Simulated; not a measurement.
# Ga2Na2P4K4, r2SCAN: a self-consistent calculation at fixed positions

Program: an electronic-structure code (development build), plane waves with its own PAW datasets. The cell is a slab in vacuum. It was generated, and needn't be a real material.

## Input

Lengths are in Å, energies in eV and positions fractional. Keys for the starting density, mixing and convergence are left out.

```yaml
crystal:
  lattice:
    - [8.593211, 0.0, 0.0]
    - [2.360751, -6.247851, 0.0]
    - [0.0, 0.0, 21.88354505]
  atoms:
    - { symbol: Ga, position: [0.752305, 0.646187, 0.57178084] }
    - { symbol: Ga, position: [0.91674, 0.545279, 0.43236099] }
    - { symbol: Na, position: [0.920367, 0.047643, 0.43301166] }
    - { symbol: Na, position: [0.753684, 0.135946, 0.57174256] }
    - { symbol: P, position: [0.99803, 0.719888, 0.52519984] }
    - { symbol: P, position: [0.675124, 0.478553, 0.47286195] }
    - { symbol: P, position: [0.52237, 0.963711, 0.6115803] }
    - { symbol: P, position: [0.150637, 0.240028, 0.3884197] }
    - { symbol: K, position: [0.382947, 0.573451, 0.59340293] }
    - { symbol: K, position: [0.292175, 0.623557, 0.41087819] }
    - { symbol: K, position: [0.135716, 0.20427, 0.54781959] }
    - { symbol: K, position: [0.540625, 0.993798, 0.45340457] }
kpoints:
  mp_grid: { grid: [3, 3, 1], shift: [0.0, 0.0, 0.0] }
magnetization:
  spin_polarized: false
scf:
  occupations: { method: fermi_dirac }
  lower_state_search: "off"
hamiltonian:
  pseudopotentials: { kind: paw }
  xc: r2scan
efield:
  axis: 3
  dipole_correction: true
  amplitude: -0.249
basis:
  ecutwfc: 500
```

## Result

- Free energy: -19766.9256 eV per cell, -1647.2438 eV per atom (its zero depends on the PAW datasets)
- Energy extrapolated to zero smearing: -19766.8503 eV per cell
- Valence electrons: 100
- k-points at the start of the run: 5
- Spin: not polarised

Electrons near each atom are the smooth valence density's integral over a sphere (radii in Å: Ga 1.40, Na 1.40, P 1.39, K 1.40). The spheres may overlap, only waves up to 11 Å⁻¹ are summed, and the values aren't ionic charges.

| Atom | Electrons |
|---|---|
| Ga 1 | 11.85 |
| Ga 2 | 11.91 |
| Na 3 | 8.27 |
| Na 4 | 8.28 |
| P 5 | 4.36 |
| P 6 | 4.35 |
| P 7 | 4.23 |
| P 8 | 4.20 |
| K 9 | 7.82 |
| K 10 | 7.82 |
| K 11 | 7.83 |
| K 12 | 7.83 |

Long-wave Fourier components of the smooth valence density, as its integral over the cell times exp(-iG·r), in electrons:

| h k l | d, Å | Re | Im |
|---|---|---|---|
| 0 0 1 | 21.884 | -88.5 | 0.86 |
| 0 0 2 | 10.942 | 58.7 | -1.05 |
| 1 0 0 | 8.039 | 8.38 | 14.6 |
| 1 0 1 | 7.546 | -14.4 | -23.8 |
| 1 0 -1 | 7.546 | -2.77 | -5.23 |
| 0 0 3 | 7.295 | -21.4 | 0.35 |
| 1 0 2 | 6.478 | 17.4 | 27.8 |
| 1 0 -2 | 6.478 | -0.18 | -0.47 |
| 0 1 0 | 6.248 | -8.15 | 5.99 |
| 1 1 0 | 6.084 | -10.3 | -4.29 |
| 0 1 1 | 6.008 | 4.96 | -3.75 |
| 0 1 -1 | 6.008 | 9.16 | -6.72 |
| 1 1 1 | 5.862 | 10.1 | 4.21 |
| 1 1 -1 | 5.862 | 8.61 | 3.55 |

This state isn't known to be the ground state.
